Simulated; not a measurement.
# AuBrCu3S3, PBE: a self-consistent calculation at fixed positions

Program: an electronic-structure code (development build), plane waves with its own PAW datasets. The cell is a known structure type with other elements put in, at an estimated volume. It was generated, and needn't be a real material.

## Input

Lengths are in Å, energies in eV and positions fractional. Keys for the starting density, mixing and convergence are left out.

```yaml
crystal:
  lattice:
    - [3.6599923, 2.11309788, 3.44819652]
    - [-3.6599923, 2.11309788, 3.44819652]
    - [0.0, -4.22619475, 3.44819652]
  atoms:
    - { symbol: Au, position: [0.25, 0.25, 0.25] }
    - { symbol: Br, position: [0.5691, 0.5691, 0.5691] }
    - { symbol: Cu, position: [0.7684, 0.1991, 0.7684], spin: 1, spin_axis: [0.0, -0.77482, 0.63218] }
    - { symbol: Cu, position: [0.7684, 0.7684, 0.1991], spin: -1, spin_axis: [0.0, -0.77482, 0.63218] }
    - { symbol: Cu, position: [0.1991, 0.7684, 0.7684], spin: 1, spin_axis: [0.0, -0.77482, 0.63218] }
    - { symbol: S, position: [0.9734, 0.4641, 0.9734] }
    - { symbol: S, position: [0.9734, 0.9734, 0.4641] }
    - { symbol: S, position: [0.4641, 0.9734, 0.9734] }
kpoints:
  mp_grid: { grid: [4, 4, 4], shift: [0.5, 0.5, 0.5] }
magnetization:
  noncollinear: true
  spin_orbit: false
scf:
  occupations: { method: gaussian, width: 0.0481 }
hamiltonian:
  pseudopotentials: { kind: paw }
  xc: pbe
basis:
  ecutwfc: 420
```

## Result

- Free energy: -38514.1730 eV per cell, -4814.2716 eV per atom (its zero depends on the PAW datasets)
- Energy extrapolated to zero smearing: -38514.1680 eV per cell
- Valence electrons: 101
- k-points at the start of the run: 20
- Spin: spinor wavefunctions, with every site's spin moment under 0.01 μB

Electrons near each atom are the smooth valence density's integral over a sphere (radii in Å: Au 1.40, Br 1.40, Cu 1.40, S 1.32). The spheres may overlap, only waves up to 11 Å⁻¹ are summed, and the values aren't ionic charges.

| Atom | Electrons |
|---|---|
| Au 1 | 17.88 |
| Br 2 | 6.21 |
| Cu 3 | 18.63 |
| Cu 4 | 18.63 |
| Cu 5 | 18.63 |
| S 6 | 5.38 |
| S 7 | 5.38 |
| S 8 | 5.38 |

Long-wave Fourier components of the smooth valence density, as its integral over the cell times exp(-iG·r), in electrons:

| h k l | d, Å | Re | Im |
|---|---|---|---|
| 1 0 0 | 5.405 | 9.24 | 4.55 |
| 0 1 0 | 5.405 | 9.24 | 4.55 |
| 0 0 1 | 5.405 | 9.24 | 4.55 |
| 1 1 0 | 4.008 | 1.03 | 5.39 |
| 0 1 1 | 4.008 | 1.03 | 5.39 |
| 1 0 1 | 4.008 | 1.03 | 5.39 |
| 0 1 -1 | 3.660 | 1.12 | 0.00 |
| 1 0 -1 | 3.660 | 1.12 | 0.00 |
| 1 -1 0 | 3.660 | 1.12 | 0.00 |
| 1 1 1 | 3.448 | -13.2 | 57.2 |
| 1 1 -1 | 3.031 | -8.78 | -52.1 |
| 1 -1 1 | 3.031 | -8.78 | -52.1 |
| 1 -1 -1 | 3.031 | -8.78 | 52.1 |
| 2 0 0 | 2.703 | -41.2 | -1.43 |

This state isn't known to be the ground state.
